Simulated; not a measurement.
# S8Pr4Cd2, a composed functional: a self-consistent calculation at fixed positions

Program: an electronic-structure code (development build), plane waves with its own PAW datasets. The cell is a known structure type with other elements put in, at an estimated volume. It was generated, and needn't be a real material.

## Input

Lengths are in Å, energies in eV and positions fractional. Keys for the starting density, mixing and convergence are left out.

```yaml
crystal:
  lattice:
    - [0.0, 5.7628125, 5.7628125]
    - [5.7628125, 0.0, 5.7628125]
    - [5.7628125, 5.7628125, 0.0]
  atoms:
    - { symbol: S, position: [0.377, 0.377, 0.377] }
    - { symbol: S, position: [0.381, 0.873, 0.873] }
    - { symbol: S, position: [0.377, 0.377, 0.869] }
    - { symbol: S, position: [0.873, 0.381, 0.873] }
    - { symbol: S, position: [0.869, 0.377, 0.377] }
    - { symbol: S, position: [0.873, 0.873, 0.873] }
    - { symbol: S, position: [0.377, 0.869, 0.377] }
    - { symbol: S, position: [0.873, 0.873, 0.381] }
    - { symbol: Pr, position: [0.625, 0.625, 0.625] }
    - { symbol: Pr, position: [0.125, 0.625, 0.625] }
    - { symbol: Pr, position: [0.625, 0.625, 0.125] }
    - { symbol: Pr, position: [0.625, 0.125, 0.625] }
    - { symbol: Cd, position: [0.0, 0.0, 0.0] }
    - { symbol: Cd, position: [0.25, 0.25, 0.25] }
kpoints:
  mp_grid: { grid: [3, 3, 3], shift: [0.0, 0.0, 0.0] }
magnetization:
  spin_polarized: false
scf:
  occupations: { method: fermi_dirac }
  lower_state_search: "off"
hamiltonian:
  pseudopotentials: { kind: paw }
  xc: { exchange: b88, correlation: lyp }
basis:
  ecutwfc: 420
```

## Result

- Free energy: -51630.9513 eV per cell, -3687.9251 eV per atom (its zero depends on the PAW datasets)
- Energy extrapolated to zero smearing: -51630.0144 eV per cell
- Valence electrons: 140
- k-points at the start of the run: 4
- Spin: not polarised

Electrons near each atom are the smooth valence density's integral over a sphere (radii in Å: S 1.32, Pr 1.40, Cd 1.40). The spheres may overlap, only waves up to 11 Å⁻¹ are summed, and the values aren't ionic charges.

| Atom | Electrons |
|---|---|
| S 1 | 5.39 |
| S 2 | 5.39 |
| S 3 | 5.39 |
| S 4 | 5.39 |
| S 5 | 5.39 |
| S 6 | 5.39 |
| S 7 | 5.39 |
| S 8 | 5.39 |
| Pr 9 | 10.38 |
| Pr 10 | 10.38 |
| Pr 11 | 10.38 |
| Pr 12 | 10.38 |
| Cd 13 | 18.73 |
| Cd 14 | 18.73 |

Long-wave Fourier components of the smooth valence density, as its integral over the cell times exp(-iG·r), in electrons:

| h k l | d, Å | Re | Im |
|---|---|---|---|
| 1 1 1 | 6.654 | 2.69 | 2.69 |
| 0 0 1 | 6.654 | 2.69 | -2.69 |
| 0 1 0 | 6.654 | 2.69 | -2.69 |
| 1 0 0 | 6.654 | 2.69 | -2.69 |
| 1 2 1 | 4.075 | 31.5 | 0.00 |
| 2 1 1 | 4.075 | 31.5 | 0.00 |
| 1 1 2 | 4.075 | 31.5 | 0.00 |
| 1 -1 0 | 4.075 | 31.5 | 0.00 |
| 0 1 -1 | 4.075 | 31.5 | 0.00 |
| 1 0 -1 | 4.075 | 31.5 | 0.00 |
| 0 2 1 | 3.475 | 24.0 | 24.0 |
| 1 2 0 | 3.475 | 24.0 | 24.0 |
| 1 2 2 | 3.475 | 24.0 | -24.0 |
| 2 0 1 | 3.475 | 24.0 | 24.0 |

This state isn't known to be the ground state.
